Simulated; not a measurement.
# Cl8Pa2, r2SCAN: a self-consistent calculation at fixed positions

Program: an electronic-structure code (development build), plane waves with its own PAW datasets. The cell matches entry 4031206 of the Crystallography Open Database, at 1.022 times its volume per atom.

## Input

Lengths are in Å, energies in eV and positions fractional. Keys for the starting density, mixing and convergence are left out.

```yaml
crystal:
  lattice:
    - [-4.219668, 4.219668, 3.768334]
    - [4.219668, -4.219668, 3.768334]
    - [4.219668, 4.219668, -3.768334]
  atoms:
    - { symbol: Cl, position: [0.352, 0.795, 0.557] }
    - { symbol: Cl, position: [0.795, 0.738, 0.443] }
    - { symbol: Cl, position: [0.738, 0.795, 0.943] }
    - { symbol: Cl, position: [0.795, 0.352, 0.057] }
    - { symbol: Cl, position: [0.648, 0.205, 0.443] }
    - { symbol: Cl, position: [0.205, 0.648, 0.943] }
    - { symbol: Cl, position: [0.262, 0.205, 0.057] }
    - { symbol: Cl, position: [0.205, 0.262, 0.557] }
    - { symbol: Pa, position: [0.125, 0.875, 0.25] }
    - { symbol: Pa, position: [0.875, 0.125, 0.75] }
kpoints:
  mp_grid: { grid: [3, 3, 3], shift: [0.0, 0.0, 0.0] }
magnetization:
  spin_polarized: false
scf:
  occupations: { method: gaussian, width: 0.0117 }
  lower_state_search: "off"
hamiltonian:
  pseudopotentials: { kind: paw }
  xc: r2scan
basis:
  ecutwfc: 500
```

## Result

- Free energy: -36004.4505 eV per cell, -3600.4450 eV per atom (its zero depends on the PAW datasets)
- Energy extrapolated to zero smearing: -36004.4481 eV per cell
- Valence electrons: 82
- k-points at the start of the run: 6
- Spin: not polarised

Electrons near each atom are the smooth valence density's integral over a sphere (radii in Å: Cl 1.28, Pa 1.40). The spheres may overlap, only waves up to 11 Å⁻¹ are summed, and the values aren't ionic charges.

| Atom | Electrons |
|---|---|
| Cl 1 | 6.26 |
| Cl 2 | 6.26 |
| Cl 3 | 6.26 |
| Cl 4 | 6.26 |
| Cl 5 | 6.26 |
| Cl 6 | 6.26 |
| Cl 7 | 6.26 |
| Cl 8 | 6.26 |
| Pa 9 | 9.56 |
| Pa 10 | 9.56 |

Long-wave Fourier components of the smooth valence density, as its integral over the cell times exp(-iG·r), in electrons:

| h k l | d, Å | Re | Im |
|---|---|---|---|
| 0 1 0 | 5.621 | 11.6 | 0.00 |
| 0 1 -1 | 5.621 | -11.6 | 0.00 |
| 1 0 0 | 5.621 | 11.6 | 0.00 |
| 1 0 -1 | 5.621 | 11.6 | 0.00 |
| 1 -1 1 | 4.220 | -19.2 | 0.00 |
| 1 -1 -1 | 4.220 | 19.2 | 0.00 |
| 0 1 1 | 3.375 | -0.96 | 0.00 |
| 0 1 -2 | 3.375 | 0.96 | 0.00 |
| 1 0 1 | 3.375 | 0.96 | 0.00 |
| 1 0 -2 | 3.375 | 0.96 | 0.00 |
| 1 -2 0 | 3.375 | 0.96 | 0.00 |
| 1 -2 1 | 3.375 | 0.96 | 0.00 |
| 2 -1 0 | 3.375 | 0.96 | 0.00 |
| 2 -1 -1 | 3.375 | -0.96 | 0.00 |

This state isn't known to be the ground state.
